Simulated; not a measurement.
# VCo3N, revPBE: a self-consistent calculation at fixed positions

Program: an electronic-structure code (development build), plane waves with its own PAW datasets. The cell is a known structure type with other elements put in, at an estimated volume. It was generated, and needn't be a real material.

## Input

Lengths are in Å, energies in eV and positions fractional. Keys for the starting density, mixing and convergence are left out.

```yaml
crystal:
  lattice:
    - [3.585395, 0.0, 0.0]
    - [0.0, 3.585395, 0.0]
    - [0.0, 0.0, 3.585395]
  atoms:
    - { symbol: V, position: [0.0, 0.0, 0.0], spin: 2, spin_axis: [0.44721, 0.0, 0.89443] }
    - { symbol: Co, position: [0.0, 0.5, 0.5], spin: 3, spin_axis: [0.44721, 0.0, -0.89443] }
    - { symbol: Co, position: [0.5, 0.0, 0.5], spin: 3, spin_axis: [0.44721, 0.0, 0.89443] }
    - { symbol: Co, position: [0.5, 0.5, 0.0], spin: 3, spin_axis: [0.44721, 0.0, -0.89443] }
    - { symbol: "N", position: [0.5, 0.5, 0.5] }
kpoints:
  mp_grid: { grid: [5, 5, 5], shift: [0.5, 0.5, 0.5] }
magnetization:
  noncollinear: true
  spin_orbit: false
scf:
  occupations: { method: gaussian, width: 0.026 }
hamiltonian:
  pseudopotentials: { kind: paw }
  xc: revpbe
basis:
  ecutwfc: 420
```

## Result

- Free energy: -18688.2514 eV per cell, -3737.6503 eV per atom (its zero depends on the PAW datasets)
- Energy extrapolated to zero smearing: -18688.2506 eV per cell
- Valence electrons: 69
- k-points at the start of the run: 18
- Spin: spinor wavefunctions
- Total spin moment of the cell: about (4.2, 0.0, 0.5) μB

Electrons near each atom are the smooth valence density's integral over a sphere (radii in Å: V 1.40, Co 1.39, N 1.02). The spheres may overlap, only waves up to 11 Å⁻¹ are summed, and the values aren't ionic charges. The spin moments are the program's own, under a smooth weight round each atom that overlaps its neighbours', so an atom can show some of a neighbour's spin and they needn't add up to the total.

| Atom | Electrons | Spin moment (x, y, z), μB |
|---|---|---|
| V 1 | 12.57 | 1.11, 0.00, 0.14 |
| Co 2 | 18.11 | 0.95, 0.00, 0.12 |
| Co 3 | 18.11 | 0.95, 0.00, 0.12 |
| Co 4 | 18.11 | 0.95, 0.00, 0.12 |
| N 5 | 5.65 | 0.60, 0.00, 0.08 |

Long-wave Fourier components of the smooth valence density, as its integral over the cell times exp(-iG·r), in electrons:

| h k l | d, Å | Re | Im |
|---|---|---|---|
| 0 0 1 | 3.585 | -7.95 | 0.00 |
| 0 1 0 | 3.585 | -7.95 | 0.00 |
| 1 0 0 | 3.585 | -7.95 | 0.00 |
| 0 1 1 | 2.535 | -1.40 | 0.00 |
| 0 1 -1 | 2.535 | -1.40 | 0.00 |
| 1 0 1 | 2.535 | -1.40 | 0.00 |
| 1 0 -1 | 2.535 | -1.40 | 0.00 |
| 1 1 0 | 2.535 | -1.40 | 0.00 |
| 1 -1 0 | 2.535 | -1.40 | 0.00 |
| 1 1 1 | 2.070 | 33.2 | 0.00 |
| 1 1 -1 | 2.070 | 33.2 | 0.00 |
| 1 -1 1 | 2.070 | 33.2 | 0.00 |
| 1 -1 -1 | 2.070 | 33.2 | 0.00 |
| 0 0 2 | 1.793 | 32.6 | 0.00 |

This state isn't known to be the ground state.
